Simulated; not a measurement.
# Mg4Sn4Sr4, PBE: a self-consistent calculation at fixed positions

Program: an electronic-structure code (development build), plane waves with its own PAW datasets. The cell matches entry 1523525 of the Crystallography Open Database, at 0.979 times its volume per atom.

## Input

Lengths are in Å, energies in eV and positions fractional. Keys for the starting density, mixing and convergence are left out.

```yaml
crystal:
  lattice:
    - [8.121146, 0.0, 0.0]
    - [0.0, 4.884601, 0.0]
    - [0.0, 0.0, 8.687045]
  atoms:
    - { symbol: Mg, position: [0.644, 0.25, 0.066] }
    - { symbol: Mg, position: [0.856, 0.75, 0.566] }
    - { symbol: Mg, position: [0.144, 0.25, 0.434] }
    - { symbol: Mg, position: [0.356, 0.75, 0.934] }
    - { symbol: Sn, position: [0.278, 0.25, 0.108] }
    - { symbol: Sn, position: [0.222, 0.75, 0.608] }
    - { symbol: Sn, position: [0.778, 0.25, 0.392] }
    - { symbol: Sn, position: [0.722, 0.75, 0.892] }
    - { symbol: Sr, position: [0.511, 0.25, 0.688] }
    - { symbol: Sr, position: [0.989, 0.75, 0.188] }
    - { symbol: Sr, position: [0.011, 0.25, 0.812] }
    - { symbol: Sr, position: [0.489, 0.75, 0.312] }
kpoints:
  mp_grid: { grid: [3, 4, 2], shift: [0.5, 0.0, 0.0] }
magnetization:
  spin_polarized: false
scf:
  occupations: { method: gaussian, width: 0.0147 }
  lower_state_search: "off"
hamiltonian:
  pseudopotentials: { kind: paw }
  xc: pbe
basis:
  ecutwfc: 420
```

## Result

- Free energy: -45975.5916 eV per cell, -3831.2993 eV per atom (its zero depends on the PAW datasets)
- Energy extrapolated to zero smearing: -45975.5912 eV per cell
- Valence electrons: 136
- k-points at the start of the run: 12
- Spin: not polarised

Electrons near each atom are the smooth valence density's integral over a sphere (radii in Å: Mg 1.40, Sn 1.40, Sr 1.40). The spheres may overlap, only waves up to 11 Å⁻¹ are summed, and the values aren't ionic charges.

| Atom | Electrons |
|---|---|
| Mg 1 | 8.90 |
| Mg 2 | 8.90 |
| Mg 3 | 8.90 |
| Mg 4 | 8.90 |
| Sn 5 | 12.37 |
| Sn 6 | 12.37 |
| Sn 7 | 12.37 |
| Sn 8 | 12.37 |
| Sr 9 | 8.04 |
| Sr 10 | 8.04 |
| Sr 11 | 8.04 |
| Sr 12 | 8.04 |

Long-wave Fourier components of the smooth valence density, as its integral over the cell times exp(-iG·r), in electrons:

| h k l | d, Å | Re | Im |
|---|---|---|---|
| 1 0 1 | 5.933 | -14.8 | 0.00 |
| 1 0 -1 | 5.933 | -14.8 | 0.00 |
| 0 0 2 | 4.343 | 12.5 | 0.00 |
| 0 1 1 | 4.258 | -15.8 | 0.00 |
| 0 1 -1 | 4.258 | 15.8 | 0.00 |
| 2 0 0 | 4.061 | -21.5 | 0.00 |
| 1 0 2 | 3.830 | -18.8 | 0.00 |
| 1 0 -2 | 3.830 | 18.8 | 0.00 |
| 1 1 1 | 3.771 | -8.24 | 0.00 |
| 1 1 -1 | 3.771 | -8.24 | 0.00 |
| 1 -1 1 | 3.771 | 8.24 | 0.00 |
| 1 -1 -1 | 3.771 | 8.24 | 0.00 |
| 2 0 1 | 3.679 | -0.75 | 0.00 |
| 2 0 -1 | 3.679 | 0.75 | 0.00 |

This state isn't known to be the ground state.
